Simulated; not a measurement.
# Ga2C, RPBE: a self-consistent calculation at fixed positions

Program: an electronic-structure code (development build), plane waves with its own PAW datasets. The cell is a crystal's, with a point defect. It was generated, and needn't be a real material.

## Input

Lengths are in Å, energies in eV and positions fractional. Keys for the starting density, mixing and convergence are left out.

```yaml
crystal:
  lattice:
    - [3.87502, 0.132856, -0.043797]
    - [0.132856, 3.962226, -0.013802]
    - [-0.043797, -0.013802, 3.917425]
  atoms:
    - { symbol: Ga, position: [0.989037, 0.5262, 0.507549] }
    - { symbol: Ga, position: [0.480284, 0.524162, 0.035465] }
    - { symbol: C, position: [0.004561, 0.987312, 0.98584] }
kpoints:
  mp_grid: { grid: [5, 5, 5], shift: [0.5, 0.0, 0.5] }
magnetization:
  spin_polarized: false
scf:
  occupations: { method: fermi_dirac }
  lower_state_search: "off"
hamiltonian:
  pseudopotentials: { kind: paw }
  xc: rpbe
basis:
  ecutwfc: 420
```

## Result

- Free energy: -7824.8864 eV per cell, -2608.2955 eV per atom (its zero depends on the PAW datasets)
- Energy extrapolated to zero smearing: -7824.8614 eV per cell
- Valence electrons: 30
- k-points at the start of the run: 63
- Spin: not polarised

Electrons near each atom are the smooth valence density's integral over a sphere (radii in Å: Ga 1.40, C 1.06). The spheres may overlap, only waves up to 11 Å⁻¹ are summed, and the values aren't ionic charges.

| Atom | Electrons |
|---|---|
| Ga 1 | 11.72 |
| Ga 2 | 11.73 |
| C 3 | 3.13 |

Long-wave Fourier components of the smooth valence density, as its integral over the cell times exp(-iG·r), in electrons:

| h k l | d, Å | Re | Im |
|---|---|---|---|
| 0 1 0 | 3.955 | -17.3 | 3.47 |
| 0 0 1 | 3.917 | 2.62 | -1.53 |
| 1 0 0 | 3.868 | 2.89 | -0.63 |
| 1 1 0 | 2.864 | 2.13 | 0.71 |
| 0 1 -1 | 2.791 | 1.99 | -1.67 |
| 1 0 -1 | 2.783 | -14.7 | -4.17 |
| 0 1 1 | 2.775 | 2.39 | 1.72 |
| 1 0 1 | 2.722 | -15.0 | 0.77 |
| 1 -1 0 | 2.676 | 1.77 | 0.13 |
| 1 1 -1 | 2.335 | 16.8 | 1.09 |
| 1 1 1 | 2.289 | 16.4 | -2.81 |
| 1 -1 -1 | 2.221 | 15.1 | 5.43 |
| 1 -1 1 | 2.198 | 16.0 | 1.74 |
| 0 2 0 | 1.978 | 14.2 | -4.18 |

This state isn't known to be the ground state.
